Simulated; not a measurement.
# Ni5ErLa2O2I2, PBE: a self-consistent calculation at fixed positions

Program: an electronic-structure code (development build), plane waves with its own PAW datasets. The cell is a stack of two films. It was generated, and needn't be a real material.

## Input

Lengths are in Å, energies in eV and positions fractional. Keys for the starting density, mixing and convergence are left out.

```yaml
crystal:
  lattice:
    - [3.979678, 0.037797, 0.069499]
    - [0.041946, 4.522097, -0.030033]
    - [0.237171, -0.092352, 13.777344]
  atoms:
    - { symbol: Ni, position: [0.37362, 0.157608, 0.291969] }
    - { symbol: Ni, position: [0.384466, 0.164922, 0.080847] }
    - { symbol: Er, position: [0.393178, 0.646173, 0.185852] }
    - { symbol: Ni, position: [0.872868, 0.907514, 0.028281] }
    - { symbol: Ni, position: [0.878195, 0.155402, 0.189176] }
    - { symbol: Ni, position: [0.881529, 0.410695, 0.027077] }
    - { symbol: La, position: [0.096345, 0.668846, 0.391313] }
    - { symbol: La, position: [0.600291, 0.169279, 0.84554] }
    - { symbol: O, position: [0.1061, 0.160081, 0.931054] }
    - { symbol: O, position: [0.595678, 0.646094, 0.93109] }
    - { symbol: I, position: [0.097838, 0.659558, 0.720189] }
    - { symbol: I, position: [0.600948, 0.16496, 0.519275] }
kpoints:
  mp_grid: { grid: [5, 4, 2], shift: [0.5, 0.0, 0.0] }
magnetization:
  spin_polarized: false
scf:
  occupations: { method: fermi_dirac }
  lower_state_search: "off"
hamiltonian:
  pseudopotentials: { kind: paw }
  xc: pbe
basis:
  ecutwfc: 420
```

## Result

- Free energy: -69950.2868 eV per cell, -5829.1906 eV per atom (its zero depends on the PAW datasets)
- Energy extrapolated to zero smearing: -69949.8566 eV per cell
- Valence electrons: 180
- k-points at the start of the run: 22
- Spin: not polarised

Electrons near each atom are the smooth valence density's integral over a sphere (radii in Å: Ni 1.38, Er 1.40, La 1.40, O 0.95, I 1.40). The spheres may overlap, only waves up to 11 Å⁻¹ are summed, and the values aren't ionic charges.

| Atom | Electrons |
|---|---|
| Ni 1 | 17.63 |
| Ni 2 | 17.80 |
| Er 3 | 20.19 |
| Ni 4 | 17.95 |
| Ni 5 | 17.67 |
| Ni 6 | 18.08 |
| La 7 | 8.22 |
| La 8 | 8.27 |
| O 9 | 5.71 |
| O 10 | 5.56 |
| I 11 | 15.15 |
| I 12 | 15.10 |

Long-wave Fourier components of the smooth valence density, as its integral over the cell times exp(-iG·r), in electrons:

| h k l | d, Å | Re | Im |
|---|---|---|---|
| 0 0 1 | 13.770 | 50.0 | -42.8 |
| 0 0 2 | 6.885 | 6.55 | -27.3 |
| 0 0 3 | 4.590 | 2.20 | -8.10 |
| 0 1 0 | 4.521 | 13.7 | -25.8 |
| 0 1 -1 | 4.313 | 21.6 | 6.28 |
| 0 1 1 | 4.278 | -17.4 | -18.2 |
| 1 0 0 | 3.977 | -2.61 | 0.19 |
| 1 0 1 | 3.857 | 4.25 | 28.5 |
| 0 1 -2 | 3.803 | 10.2 | -12.4 |
| 1 0 -1 | 3.786 | 24.4 | -2.88 |
| 0 1 2 | 3.755 | 5.51 | -13.3 |
| 1 0 2 | 3.497 | 11.3 | 31.0 |
| 0 0 4 | 3.442 | 30.9 | -3.31 |
| 1 0 -2 | 3.393 | 4.84 | 35.3 |

This state isn't known to be the ground state.
